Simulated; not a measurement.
# AuLi2In, r2SCAN: a self-consistent calculation at fixed positions

Program: an electronic-structure code (development build), plane waves with its own PAW datasets. The cell is a crystal's, with a point defect. It was generated, and needn't be a real material.

## Input

Lengths are in Å, energies in eV and positions fractional. Keys for the starting density, mixing and convergence are left out.

```yaml
crystal:
  lattice:
    - [0.037051, 3.218693, 3.241011]
    - [3.266382, 0.019902, 3.25816]
    - [3.282602, 3.252062, 0.003681]
  atoms:
    - { symbol: Au, position: [0.959887, 0.032535, 0.005055] }
    - { symbol: Li, position: [0.265473, 0.228853, 0.230623] }
    - { symbol: In, position: [0.749518, 0.747027, 0.737767] }
    - { symbol: Li, position: [0.51644, 0.508382, 0.514968] }
kpoints:
  mp_grid: { grid: [5, 5, 5], shift: [0.5, 0.0, 0.0] }
magnetization:
  spin_polarized: false
scf:
  occupations: { method: fermi_dirac }
  lower_state_search: "off"
hamiltonian:
  pseudopotentials: { kind: paw }
  xc: r2scan
basis:
  ecutwfc: 500
```

## Result

- Free energy: -19187.5450 eV per cell, -4796.8863 eV per atom (its zero depends on the PAW datasets)
- Energy extrapolated to zero smearing: -19187.5259 eV per cell
- Valence electrons: 38
- k-points at the start of the run: 63
- Spin: not polarised

Electrons near each atom are the smooth valence density's integral over a sphere (radii in Å: Au 1.40, Li 1.40, In 1.40). The spheres may overlap, only waves up to 11 Å⁻¹ are summed, and the values aren't ionic charges.

| Atom | Electrons |
|---|---|
| Au 1 | 17.93 |
| Li 2 | 2.76 |
| In 3 | 11.57 |
| Li 4 | 2.71 |

Long-wave Fourier components of the smooth valence density, as its integral over the cell times exp(-iG·r), in electrons:

| h k l | d, Å | Re | Im |
|---|---|---|---|
| 1 1 1 | 3.768 | 12.4 | -6.12 |
| 0 0 1 | 3.762 | 11.4 | 6.62 |
| 0 1 0 | 3.737 | 11.6 | 4.15 |
| 1 0 0 | 3.711 | 11.0 | 10.5 |
| 0 1 1 | 3.256 | 4.16 | -4.49 |
| 1 1 0 | 3.248 | 4.39 | 0.04 |
| 1 0 1 | 3.225 | 4.09 | 1.65 |
| 1 1 2 | 2.310 | 17.4 | 0.76 |
| 1 2 1 | 2.307 | 17.2 | -0.98 |
| 0 1 -1 | 2.293 | 17.3 | -1.73 |
| 1 0 -1 | 2.292 | 17.1 | 1.63 |
| 2 1 1 | 2.284 | 16.9 | 2.39 |
| 1 -1 0 | 2.273 | 16.4 | 3.23 |
| 1 2 2 | 1.973 | 5.00 | 2.25 |

This state isn't known to be the ground state.
